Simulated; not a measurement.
# Pd4Hg2H6, r2SCAN: a self-consistent calculation at fixed positions

Program: an electronic-structure code (development build), plane waves with its own PAW datasets. The cell is a known structure type with other elements put in, at an estimated volume. It was generated, and needn't be a real material.

## Input

Lengths are in Å, energies in eV and positions fractional. Keys for the starting density, mixing and convergence are left out.

```yaml
crystal:
  lattice:
    - [6.043203, 0.0, 0.0]
    - [0.0, 6.043203, 0.0]
    - [0.0, 0.0, 4.355347]
  atoms:
    - { symbol: Pd, position: [0.0, 0.0, 0.0] }
    - { symbol: Pd, position: [0.5, 0.0, 0.0] }
    - { symbol: Pd, position: [0.0, 0.5, 0.0] }
    - { symbol: Pd, position: [0.5, 0.5, 0.0] }
    - { symbol: Hg, position: [0.33333, 0.66667, 0.3507] }
    - { symbol: Hg, position: [0.66667, 0.33333, 0.6493] }
    - { symbol: H, position: [0.8196, 0.1804, 0.2492] }
    - { symbol: H, position: [0.8196, 0.6392, 0.2492] }
    - { symbol: H, position: [0.3608, 0.1804, 0.2492] }
    - { symbol: H, position: [0.1804, 0.8196, 0.7508] }
    - { symbol: H, position: [0.6392, 0.8196, 0.7508] }
    - { symbol: H, position: [0.1804, 0.3608, 0.7508] }
kpoints:
  mp_grid: { grid: [3, 3, 4], shift: [0.0, 0.0, 0.5] }
magnetization:
  spin_polarized: false
scf:
  occupations: { method: fermi_dirac }
  lower_state_search: "off"
hamiltonian:
  pseudopotentials: { kind: paw }
  xc: r2scan
basis:
  ecutwfc: 500
```

## Result

- Free energy: -55684.3771 eV per cell, -4640.3648 eV per atom (its zero depends on the PAW datasets)
- Energy extrapolated to zero smearing: -55684.3266 eV per cell
- Valence electrons: 118
- k-points at the start of the run: 12
- Spin: not polarised

Electrons near each atom are the smooth valence density's integral over a sphere (radii in Å: Pd 1.40, Hg 1.40, H 0.66). The spheres may overlap, only waves up to 11 Å⁻¹ are summed, and the values aren't ionic charges.

| Atom | Electrons |
|---|---|
| Pd 1 | 17.03 |
| Pd 2 | 17.27 |
| Pd 3 | 17.27 |
| Pd 4 | 18.32 |
| Hg 5 | 19.07 |
| Hg 6 | 19.07 |
| H 7 | 0.57 |
| H 8 | 0.59 |
| H 9 | 0.59 |
| H 10 | 0.57 |
| H 11 | 0.59 |
| H 12 | 0.59 |

Long-wave Fourier components of the smooth valence density, as its integral over the cell times exp(-iG·r), in electrons:

| h k l | d, Å | Re | Im |
|---|---|---|---|
| 0 1 0 | 6.043 | -17.1 | 0.00 |
| 1 0 0 | 6.043 | -17.1 | 0.00 |
| 0 0 1 | 4.355 | 39.3 | 0.00 |
| 1 1 0 | 4.273 | 29.6 | 0.00 |
| 1 -1 0 | 4.273 | -15.2 | 0.00 |
| 0 1 1 | 3.533 | 26.4 | 0.00 |
| 0 1 -1 | 3.533 | -9.90 | 0.00 |
| 1 0 1 | 3.533 | -9.90 | 0.00 |
| 1 0 -1 | 3.533 | 26.4 | 0.00 |
| 1 1 1 | 3.050 | -14.9 | 0.00 |
| 1 1 -1 | 3.050 | -14.9 | 0.00 |
| 1 -1 1 | 3.050 | 23.8 | 0.00 |
| 1 -1 -1 | 3.050 | -8.81 | 0.00 |
| 0 2 0 | 3.022 | 32.4 | 0.00 |

This state isn't known to be the ground state.
